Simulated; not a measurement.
# Ga2Au2Y2, PBEsol with spin-orbit coupling: a self-consistent calculation at fixed positions

Program: an electronic-structure code (development build), plane waves with its own PAW datasets. The cell is a known structure type with other elements put in, then strained and with its atoms displaced. It was generated, and needn't be a real material.

## Input

Lengths are in Å, energies in eV and positions fractional. Keys for the starting density, mixing and convergence are left out.

```yaml
crystal:
  lattice:
    - [2.183701, 3.841599, 0.233839]
    - [-2.266653, 3.889491, 0.04276]
    - [0.316672, 0.264658, 7.477204]
  atoms:
    - { symbol: Ga, position: [0.329103, 0.3299, 0.827364] }
    - { symbol: Ga, position: [0.670435, 0.655201, 0.319523] }
    - { symbol: Au, position: [0.327289, 0.347793, 0.256548] }
    - { symbol: Au, position: [0.669191, 0.673224, 0.759189] }
    - { symbol: "Y", position: [0.019291, 0.987887, 0.036941] }
    - { symbol: "Y", position: [0.002964, 0.994218, 0.528799] }
kpoints:
  mp_grid: { grid: [5, 5, 3], shift: [0.0, 0.5, 0.5] }
magnetization:
  noncollinear: true
  spin_orbit: true
scf:
  occupations: { method: fermi_dirac }
hamiltonian:
  pseudopotentials: { kind: paw_fr }
  xc: pbesol
basis:
  ecutwfc: 420
```

## Result

- Free energy: -41170.6423 eV per cell, -6861.7737 eV per atom (its zero depends on the PAW datasets)
- Energy extrapolated to zero smearing: -41170.5745 eV per cell
- Valence electrons: 86
- k-points at the start of the run: 38
- Spin: spinor wavefunctions, with every site's spin moment under 0.01 μB

Electrons near each atom are the smooth valence density's integral over a sphere (radii in Å: Ga 1.40, Au 1.40, Y 1.40). The spheres may overlap, only waves up to 11 Å⁻¹ are summed, and the values aren't ionic charges.

| Atom | Electrons |
|---|---|
| Ga 1 | 12.16 |
| Ga 2 | 12.20 |
| Au 3 | 17.99 |
| Au 4 | 17.95 |
| Y 5 | 8.84 |
| Y 6 | 8.82 |

Long-wave Fourier components of the smooth valence density, as its integral over the cell times exp(-iG·r), in electrons:

| h k l | d, Å | Re | Im |
|---|---|---|---|
| 0 0 1 | 7.442 | 0.73 | -0.76 |
| 0 1 0 | 3.890 | -12.0 | 1.25 |
| 1 1 0 | 3.857 | -11.0 | 0.09 |
| 1 0 0 | 3.804 | -9.87 | -1.10 |
| 0 0 2 | 3.721 | -27.6 | 13.6 |
| 1 0 1 | 3.549 | -8.42 | -7.64 |
| 1 1 1 | 3.531 | 6.72 | 3.90 |
| 0 1 -1 | 3.505 | 7.42 | -8.15 |
| 0 1 1 | 3.394 | -7.13 | -4.09 |
| 1 1 -1 | 3.327 | -7.82 | 8.07 |
| 1 0 -1 | 3.246 | 6.80 | -6.51 |
| 1 0 2 | 2.819 | 24.1 | -12.6 |
| 1 1 2 | 2.781 | 24.7 | -11.7 |
| 0 1 -2 | 2.743 | 24.4 | 11.4 |

This state isn't known to be the ground state.
